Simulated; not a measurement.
# I, PBE: a self-consistent calculation at fixed positions

Program: an electronic-structure code (development build), plane waves with its own PAW datasets. The system is an isolated atom, molecule or cluster in a periodic box.

## Input

Lengths are in Å, energies in eV and positions fractional. Keys for the starting density, mixing and convergence are left out.

```yaml
crystal:
  lattice:
    - [9.427543, 0.0, 0.0]
    - [0.0, 9.48382, 0.0]
    - [0.0, 0.0, 9.139011]
  atoms:
    - { symbol: I, position: [0.5, 0.5, 0.5], spin: 1.0 }
kpoints:
  mp_grid: { grid: [1, 1, 1], shift: [0.0, 0.0, 0.0] }
magnetization:
  spin_polarized: true
scf:
  occupations: { method: gaussian, width: 0.0834 }
hamiltonian:
  pseudopotentials: { kind: paw }
  xc: pbe
basis:
  ecutwfc: 420
```

## Result

- Free energy: -7511.6196 eV per cell, -7511.6196 eV per atom (its zero depends on the PAW datasets)
- Energy extrapolated to zero smearing: -7511.5875 eV per cell
- Valence electrons: 17
- k-points at the start of the run: 1
- Spin: collinear
- Total spin moment of the cell: about 1.0 μB

Electrons near each atom are the smooth valence density's integral over a sphere (radii in Å: I 1.40). The spheres may overlap, only waves up to 11 Å⁻¹ are summed, and the values aren't ionic charges. The spin moments are the program's own, from other spheres that don't overlap.

| Atom | Electrons | Spin moment, μB |
|---|---|---|
| I 1 | 14.89 | 1.00 |

Long-wave Fourier components of the smooth valence density, as its integral over the cell times exp(-iG·r), in electrons:

| h k l | d, Å | Re | Im |
|---|---|---|---|
| 0 1 0 | 9.484 | -16.0 | 0.00 |
| 1 0 0 | 9.428 | -15.9 | 0.00 |
| 0 0 1 | 9.139 | -15.9 | 0.00 |
| 1 1 0 | 6.686 | 15.0 | 0.00 |
| 1 -1 0 | 6.686 | 15.0 | 0.00 |
| 0 1 1 | 6.581 | 15.0 | 0.00 |
| 0 1 -1 | 6.581 | 15.0 | 0.00 |
| 1 0 1 | 6.562 | 14.9 | 0.00 |
| 1 0 -1 | 6.562 | 14.9 | 0.00 |
| 1 1 1 | 5.396 | -14.1 | 0.00 |
| 1 1 -1 | 5.396 | -14.1 | 0.00 |
| 1 -1 1 | 5.396 | -14.1 | 0.00 |
| 1 -1 -1 | 5.396 | -14.1 | 0.00 |
| 0 2 0 | 4.742 | 13.4 | 0.00 |

This state isn't known to be the ground state.
